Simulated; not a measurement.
# WDy, a composed functional: a self-consistent calculation at fixed positions

Program: an electronic-structure code (development build), plane waves with its own PAW datasets. The cell is a known structure type with other elements put in, at an estimated volume. It was generated, and needn't be a real material.

## Input

Lengths are in Å, energies in eV and positions fractional. Keys for the starting density, mixing and convergence are left out.

```yaml
crystal:
  lattice:
    - [3.589042, 0.0, 0.0]
    - [0.0, 3.589042, 0.0]
    - [0.0, 0.0, 3.565906]
  atoms:
    - { symbol: W, position: [0.5, 0.5, 0.5] }
    - { symbol: Dy, position: [0.0, 0.0, 0.0] }
kpoints:
  mp_grid: { grid: [5, 5, 5], shift: [0.5, 0.5, 0.5] }
magnetization:
  spin_polarized: false
scf:
  occupations: { method: gaussian, width: 0.0297 }
  lower_state_search: "off"
hamiltonian:
  pseudopotentials: { kind: paw }
  xc: { exchange: { slater: 0.89, b88: 0.11 }, correlation: pbe }
basis:
  ecutwfc: 420
```

## Result

- Free energy: -20429.4819 eV per cell, -10214.7409 eV per atom (its zero depends on the PAW datasets)
- Energy extrapolated to zero smearing: -20429.4713 eV per cell
- Valence electrons: 34
- k-points at the start of the run: 18
- Spin: not polarised

Electrons near each atom are the smooth valence density's integral over a sphere (radii in Å: W 1.40, Dy 1.40). The spheres may overlap, only waves up to 11 Å⁻¹ are summed, and the values aren't ionic charges.

| Atom | Electrons |
|---|---|
| W 1 | 12.12 |
| Dy 2 | 18.02 |

Long-wave Fourier components of the smooth valence density, as its integral over the cell times exp(-iG·r), in electrons:

| h k l | d, Å | Re | Im |
|---|---|---|---|
| 0 1 0 | 3.589 | 5.48 | 0.00 |
| 1 0 0 | 3.589 | 5.48 | 0.00 |
| 0 0 1 | 3.566 | 5.48 | 0.00 |
| 1 1 0 | 2.538 | 16.8 | 0.00 |
| 1 -1 0 | 2.538 | 16.8 | 0.00 |
| 0 1 1 | 2.530 | 16.8 | 0.00 |
| 0 1 -1 | 2.530 | 16.8 | 0.00 |
| 1 0 1 | 2.530 | 16.8 | 0.00 |
| 1 0 -1 | 2.530 | 16.8 | 0.00 |
| 1 1 1 | 2.068 | 4.81 | 0.00 |
| 1 1 -1 | 2.068 | 4.81 | 0.00 |
| 1 -1 1 | 2.068 | 4.81 | 0.00 |
| 1 -1 -1 | 2.068 | 4.81 | 0.00 |
| 0 2 0 | 1.794 | 10.5 | 0.00 |

This state isn't known to be the ground state.
